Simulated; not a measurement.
# Tl2Na2S2, a composed functional: a self-consistent calculation at fixed positions

Program: an electronic-structure code (development build), plane waves with its own PAW datasets. The cell is a known structure type with other elements put in, then strained and with its atoms displaced. It was generated, and needn't be a real material.

## Input

Lengths are in Å, energies in eV and positions fractional. Keys for the starting density, mixing and convergence are left out.

```yaml
crystal:
  lattice:
    - [4.376569, 0.002048, -0.003296]
    - [0.002048, 4.34279, -0.004567]
    - [-0.005305, -0.007351, 7.044553]
  atoms:
    - { symbol: Tl, position: [0.973951, 0.497975, 0.657712] }
    - { symbol: Tl, position: [0.467731, 0.010585, 0.342778] }
    - { symbol: Na, position: [0.013693, 0.959812, 0.999947] }
    - { symbol: Na, position: [0.519975, 0.488401, 0.995159] }
    - { symbol: S, position: [0.011417, 0.498833, 0.207079] }
    - { symbol: S, position: [0.51909, 0.979658, 0.791498] }
kpoints:
  mp_grid: { grid: [3, 3, 2], shift: [0, 0, 0] }
magnetization:
  spin_polarized: false
scf:
  occupations: { method: fermi_dirac, width: 0.0686 }
hamiltonian:
  pseudopotentials: { kind: paw }
  xc:
    exchange: pbe
    correlation: pbe
    exx: [{ coeff: 0.2, omega: 0.983 }, { coeff: 0.093 }]
basis:
  ecutwfc: 420
```

## Result

The hybrid ran on the mesh above. Its free energy and density were then corrected to a 4×4×3 mesh, by adding the change that a PBE run showed between the two meshes.

- Free energy: -27672.3713 eV per cell, -4612.0619 eV per atom (its zero depends on the PAW datasets)
- Valence electrons: 56
- k-points at the start of the run: 10
- Spin: not polarised

Electrons near each atom are the smooth valence density's integral over a sphere (radii in Å: Tl 1.40, Na 1.40, S 1.32). The spheres may overlap, only waves up to 11 Å⁻¹ are summed, and the values aren't ionic charges.

| Atom | Electrons |
|---|---|
| Tl 1 | 11.19 |
| Tl 2 | 11.19 |
| Na 3 | 8.56 |
| Na 4 | 8.55 |
| S 5 | 5.32 |
| S 6 | 5.33 |

Long-wave Fourier components of the smooth valence density, as its integral over the cell times exp(-iG·r), in electrons:

| h k l | d, Å | Re | Im |
|---|---|---|---|
| 0 0 1 | 7.045 | 7.00 | 0.28 |
| 1 0 0 | 4.377 | 0.12 | 0.14 |
| 0 1 0 | 4.343 | -0.27 | 1.11 |
| 1 0 -1 | 3.720 | 3.30 | -6.04 |
| 1 0 1 | 3.715 | -3.17 | 7.05 |
| 0 1 -1 | 3.700 | 0.56 | 8.93 |
| 0 1 1 | 3.693 | -1.08 | -5.41 |
| 0 0 2 | 3.522 | 1.77 | 0.40 |
| 1 1 0 | 3.084 | -6.35 | -1.27 |
| 1 -1 0 | 3.081 | -6.50 | -5.57 |
| 1 1 -1 | 2.828 | 18.3 | 1.66 |
| 1 -1 1 | 2.824 | 17.2 | -1.67 |
| 1 1 1 | 2.823 | 19.1 | 2.08 |
| 1 -1 -1 | 2.823 | 19.2 | -1.89 |

This state isn't known to be the ground state.
